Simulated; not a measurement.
# Sb4V2O10, r2SCAN: a self-consistent calculation at fixed positions

Program: an electronic-structure code (development build), plane waves with its own PAW datasets. The cell is strained, with displaced atoms. It was generated, and needn't be a real material.

## Input

Lengths are in Å, energies in eV and positions fractional. Keys for the starting density, mixing and convergence are left out.

```yaml
crystal:
  lattice:
    - [9.12380402, 2.46789567, -0.02479394]
    - [9.12671967, -2.47884001, -0.04877046]
    - [0.52327837, -0.02770596, -5.63424828]
  atoms:
    - { symbol: Sb, position: [0.85927196, 0.47369476, 0.84368578] }
    - { symbol: Sb, position: [0.58227085, 0.10033399, 0.65313997] }
    - { symbol: Sb, position: [0.1064087, 0.5658178, 0.14864774] }
    - { symbol: Sb, position: [0.44158024, 0.87107019, 0.35029993] }
    - { symbol: V, position: [0.38801241, 0.60685841, 0.76434798] }
    - { symbol: V, position: [0.61273262, 0.39541539, 0.25683585] }
    - { symbol: O, position: [0.04538514, 0.94970235, 0.72925293] }
    - { symbol: O, position: [0.96303747, 0.0370143, 0.22501837] }
    - { symbol: O, position: [0.60572885, 0.54016928, 0.97371095] }
    - { symbol: O, position: [0.4220713, 0.42873442, 0.53298796] }
    - { symbol: O, position: [0.44147909, 0.41341244, 0.02304817] }
    - { symbol: O, position: [0.58644167, 0.55245608, 0.47177152] }
    - { symbol: O, position: [0.62148143, 0.78498174, 0.64296491] }
    - { symbol: O, position: [0.20825445, 0.38404449, 0.87589694] }
    - { symbol: O, position: [0.38257557, 0.19391098, 0.33439833] }
    - { symbol: O, position: [0.79261388, 0.62608382, 0.15011409] }
kpoints:
  mp_grid: { grid: [4, 4, 3], shift: [0.5, 0.5, 0.5] }
magnetization:
  spin_polarized: false
scf:
  occupations: { method: cold, width: 0.1209 }
  lower_state_search: "off"
hamiltonian:
  pseudopotentials: { kind: paw }
  xc: r2scan
basis:
  ecutwfc: 500
```

## Result

- Free energy: -37516.9599 eV per cell, -2344.8100 eV per atom (its zero depends on the PAW datasets)
- Energy extrapolated to zero smearing: -37516.9581 eV per cell
- Valence electrons: 146
- k-points at the start of the run: 24
- Spin: not polarised

Electrons near each atom are the smooth valence density's integral over a sphere (radii in Å: Sb 1.40, V 1.40, O 0.95). The spheres may overlap, only waves up to 11 Å⁻¹ are summed, and the values aren't ionic charges.

| Atom | Electrons |
|---|---|
| Sb 1 | 13.55 |
| Sb 2 | 12.90 |
| Sb 3 | 13.24 |
| Sb 4 | 13.14 |
| V 5 | 13.13 |
| V 6 | 13.12 |
| O 7 | 5.60 |
| O 8 | 5.55 |
| O 9 | 5.81 |
| O 10 | 5.74 |
| O 11 | 5.73 |
| O 12 | 5.81 |
| O 13 | 5.83 |
| O 14 | 5.74 |
| O 15 | 5.64 |
| O 16 | 5.72 |

Long-wave Fourier components of the smooth valence density, as its integral over the cell times exp(-iG·r), in electrons:

| h k l | d, Å | Re | Im |
|---|---|---|---|
| 1 1 0 | 9.083 | 5.95 | 0.04 |
| 0 0 1 | 5.632 | 1.62 | -0.34 |
| 1 1 1 | 5.008 | -3.00 | 2.43 |
| 0 1 0 | 4.773 | -35.1 | 3.11 |
| 1 0 0 | 4.772 | -33.2 | 4.72 |
| 1 1 -1 | 4.592 | 0.46 | 1.13 |
| 2 2 0 | 4.541 | 8.37 | -0.05 |
| 1 2 0 | 3.831 | 11.7 | -0.11 |
| 2 1 0 | 3.830 | 10.4 | 1.08 |
| 2 2 1 | 3.715 | -2.27 | -2.54 |
| 0 1 1 | 3.705 | -27.3 | -1.44 |
| 1 0 1 | 3.670 | 22.3 | -1.08 |
| 1 0 -1 | 3.613 | 26.0 | 0.02 |
| 0 1 -1 | 3.580 | -24.4 | -0.27 |

This state isn't known to be the ground state.
